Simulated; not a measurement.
# Lu2Si2Al, HSE06: a self-consistent calculation at fixed positions

Program: an electronic-structure code (development build), plane waves with its own PAW datasets. The cell is strained, with displaced atoms. It was generated, and needn't be a real material.

## Input

Lengths are in Å, energies in eV and positions fractional. Keys for the starting density, mixing and convergence are left out.

```yaml
crystal:
  lattice:
    - [-0.074309, 0.047951, 3.912772]
    - [4.136532, -2.734452, 1.844303]
    - [4.250663, 2.793643, -2.00061]
  atoms:
    - { symbol: Lu, position: [0.464143, 0.715733, 0.691844] }
    - { symbol: Lu, position: [0.558611, 0.24935, 0.292759] }
    - { symbol: Si, position: [0.727908, 0.730068, 0.286341] }
    - { symbol: Si, position: [0.241904, 0.354151, 0.714068] }
    - { symbol: Al, position: [0.010871, 0.008654, 0.956962] }
kpoints:
  mp_grid: { grid: [3, 2, 2], shift: [0, 0, 0] }
magnetization:
  spin_polarized: false
scf:
  occupations: { method: gaussian, width: 0.0241 }
hamiltonian:
  pseudopotentials: { kind: paw }
  xc: hse06
basis:
  ecutwfc: 420
```

## Result

The hybrid ran on the mesh above. Its free energy and density were then corrected to a 6×4×4 mesh, by adding the change that a PBE run showed between the two meshes.

- Free energy: -31276.5377 eV per cell, -6255.3075 eV per atom (its zero depends on the PAW datasets)
- Valence electrons: 61
- k-points at the start of the run: 8
- Spin: not polarised

Electrons near each atom are the smooth valence density's integral over a sphere (radii in Å: Lu 1.40, Si 1.40, Al 1.40). The spheres may overlap, only waves up to 11 Å⁻¹ are summed, and the values aren't ionic charges.

| Atom | Electrons |
|---|---|
| Lu 1 | 23.17 |
| Lu 2 | 23.01 |
| Si 3 | 3.73 |
| Si 4 | 3.80 |
| Al 5 | 2.29 |

Long-wave Fourier components of the smooth valence density, as its integral over the cell times exp(-iG·r), in electrons:

| h k l | d, Å | Re | Im |
|---|---|---|---|
| 0 0 1 | 4.674 | -12.7 | -0.18 |
| 0 1 0 | 4.610 | -4.60 | -0.05 |
| 0 1 1 | 4.191 | -31.0 | -6.69 |
| 1 0 -1 | 3.596 | -1.63 | -0.75 |
| 1 1 0 | 3.493 | 12.7 | 0.95 |
| 1 0 0 | 3.239 | -33.7 | 2.39 |
| 1 1 -1 | 3.164 | -33.1 | -0.24 |
| 0 1 -1 | 2.787 | 30.9 | 2.25 |
| 1 -1 -1 | 2.591 | 30.5 | -7.12 |
| 1 0 -2 | 2.574 | 29.7 | -4.98 |
| 1 1 1 | 2.535 | 22.9 | 2.08 |
| 0 1 2 | 2.513 | 20.1 | 4.28 |
| 0 2 1 | 2.483 | 14.4 | 4.33 |
| 1 2 0 | 2.479 | 26.8 | 3.50 |

This state isn't known to be the ground state.
